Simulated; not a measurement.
# GaMn3C, r2SCAN: a self-consistent calculation at fixed positions

Program: an electronic-structure code (development build), plane waves with its own PAW datasets. The cell is strained, with displaced atoms. It was generated, and needn't be a real material.

## Input

Lengths are in Å, energies in eV and positions fractional. Keys for the starting density, mixing and convergence are left out.

```yaml
crystal:
  lattice:
    - [3.770058, 0.015365, 0.086907]
    - [0.015365, 3.926533, -0.070364]
    - [0.086907, -0.070364, 3.968631]
  atoms:
    - { symbol: Ga, position: [0.991208, 0.985125, 0.964617] }
    - { symbol: Mn, position: [0.019162, 0.441724, 0.491253] }
    - { symbol: Mn, position: [0.524284, 0.003919, 0.485813] }
    - { symbol: Mn, position: [0.518823, 0.441108, 0.010456] }
    - { symbol: C, position: [0.496267, 0.525587, 0.473617] }
kpoints:
  mp_grid: { grid: [5, 5, 5], shift: [0.5, 0.5, 0.0] }
magnetization:
  spin_polarized: false
scf:
  occupations: { method: fermi_dirac }
  lower_state_search: "off"
hamiltonian:
  pseudopotentials: { kind: paw }
  xc: r2scan
basis:
  ecutwfc: 500
```

## Result

- Free energy: -15751.8923 eV per cell, -3150.3785 eV per atom (its zero depends on the PAW datasets)
- Energy extrapolated to zero smearing: -15751.7642 eV per cell
- Valence electrons: 62
- k-points at the start of the run: 63
- Spin: not polarised

Electrons near each atom are the smooth valence density's integral over a sphere (radii in Å: Ga 1.40, Mn 1.40, C 1.06). The spheres may overlap, only waves up to 11 Å⁻¹ are summed, and the values aren't ionic charges.

| Atom | Electrons |
|---|---|
| Ga 1 | 12.18 |
| Mn 2 | 15.20 |
| Mn 3 | 15.09 |
| Mn 4 | 15.01 |
| C 5 | 4.29 |

Long-wave Fourier components of the smooth valence density, as its integral over the cell times exp(-iG·r), in electrons:

| h k l | d, Å | Re | Im |
|---|---|---|---|
| 0 0 1 | 3.964 | -4.76 | -0.74 |
| 0 1 0 | 3.925 | -2.97 | -7.54 |
| 1 0 0 | 3.767 | -4.33 | 2.26 |
| 0 1 -1 | 2.840 | 1.31 | -1.92 |
| 1 0 1 | 2.794 | 0.75 | 4.72 |
| 0 1 1 | 2.740 | 0.12 | 3.16 |
| 1 1 0 | 2.730 | 0.96 | 2.79 |
| 1 -1 0 | 2.705 | 0.95 | 1.32 |
| 1 0 -1 | 2.671 | 0.66 | -1.84 |
| 1 -1 1 | 2.296 | 29.4 | -7.59 |
| 1 1 1 | 2.257 | 30.0 | 5.97 |
| 1 1 -1 | 2.240 | 30.1 | 1.93 |
| 1 -1 -1 | 2.177 | 27.8 | -11.2 |
| 0 0 2 | 1.982 | 29.3 | 4.49 |

This state isn't known to be the ground state.
